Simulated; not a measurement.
# BeB4, PBE: a self-consistent calculation at fixed positions

Program: an electronic-structure code (development build), plane waves with its own PAW datasets. The cell is a known structure type with other elements put in, then strained and with its atoms displaced. It was generated, and needn't be a real material.

## Input

Lengths are in Å, energies in eV and positions fractional. Keys for the starting density, mixing and convergence are left out.

```yaml
crystal:
  lattice:
    - [-0.022562, 0.020942, 2.8122]
    - [2.233307, -2.63035, 1.367445]
    - [2.295285, 2.664467, -1.404751]
  atoms:
    - { symbol: Be, position: [0.032076, 0.987925, 0.998781] }
    - { symbol: B, position: [0.33383, 0.854403, 0.550022] }
    - { symbol: B, position: [0.660736, 0.14208, 0.460473] }
    - { symbol: B, position: [0.679359, 0.519558, 0.855707] }
    - { symbol: B, position: [0.335484, 0.461779, 0.148723] }
kpoints:
  mp_grid: { grid: [7, 5, 5], shift: [0.5, 0.5, 0.0] }
magnetization:
  spin_polarized: false
scf:
  occupations: { method: fermi_dirac, width: 0.029 }
  lower_state_search: "off"
hamiltonian:
  pseudopotentials: { kind: paw }
  xc: pbe
basis:
  ecutwfc: 420
```

## Result

- Free energy: -714.9180 eV per cell, -142.9836 eV per atom (its zero depends on the PAW datasets)
- Energy extrapolated to zero smearing: -714.9165 eV per cell
- Valence electrons: 14
- k-points at the start of the run: 88
- Spin: not polarised

Electrons near each atom are the smooth valence density's integral over a sphere (radii in Å: Be 1.31, B 1.15). The spheres may overlap, only waves up to 11 Å⁻¹ are summed, and the values aren't ionic charges.

| Atom | Electrons |
|---|---|
| Be 1 | 2.90 |
| B 2 | 3.40 |
| B 3 | 3.46 |
| B 4 | 3.46 |
| B 5 | 3.45 |

Long-wave Fourier components of the smooth valence density, as its integral over the cell times exp(-iG·r), in electrons:

| h k l | d, Å | Re | Im |
|---|---|---|---|
| 0 0 1 | 3.473 | -0.37 | 0.09 |
| 0 1 0 | 3.421 | -0.43 | -0.12 |
| 0 1 -1 | 2.657 | -1.51 | -0.08 |
| 1 0 0 | 2.501 | -1.70 | -0.05 |
| 1 1 -1 | 2.470 | -2.05 | -0.18 |
| 1 0 -1 | 2.406 | 1.54 | -0.08 |
| 1 1 0 | 2.371 | 1.44 | -0.02 |
| 0 1 1 | 2.264 | -2.45 | 0.00 |
| 1 -1 0 | 1.788 | -0.29 | -0.06 |
| 1 0 1 | 1.788 | -0.21 | 0.02 |
| 1 1 -2 | 1.779 | -0.20 | 0.02 |
| 1 2 -1 | 1.751 | -0.24 | -0.01 |
| 0 0 2 | 1.736 | 0.23 | -0.03 |
| 0 2 0 | 1.711 | 0.24 | 0.05 |

This state isn't known to be the ground state.
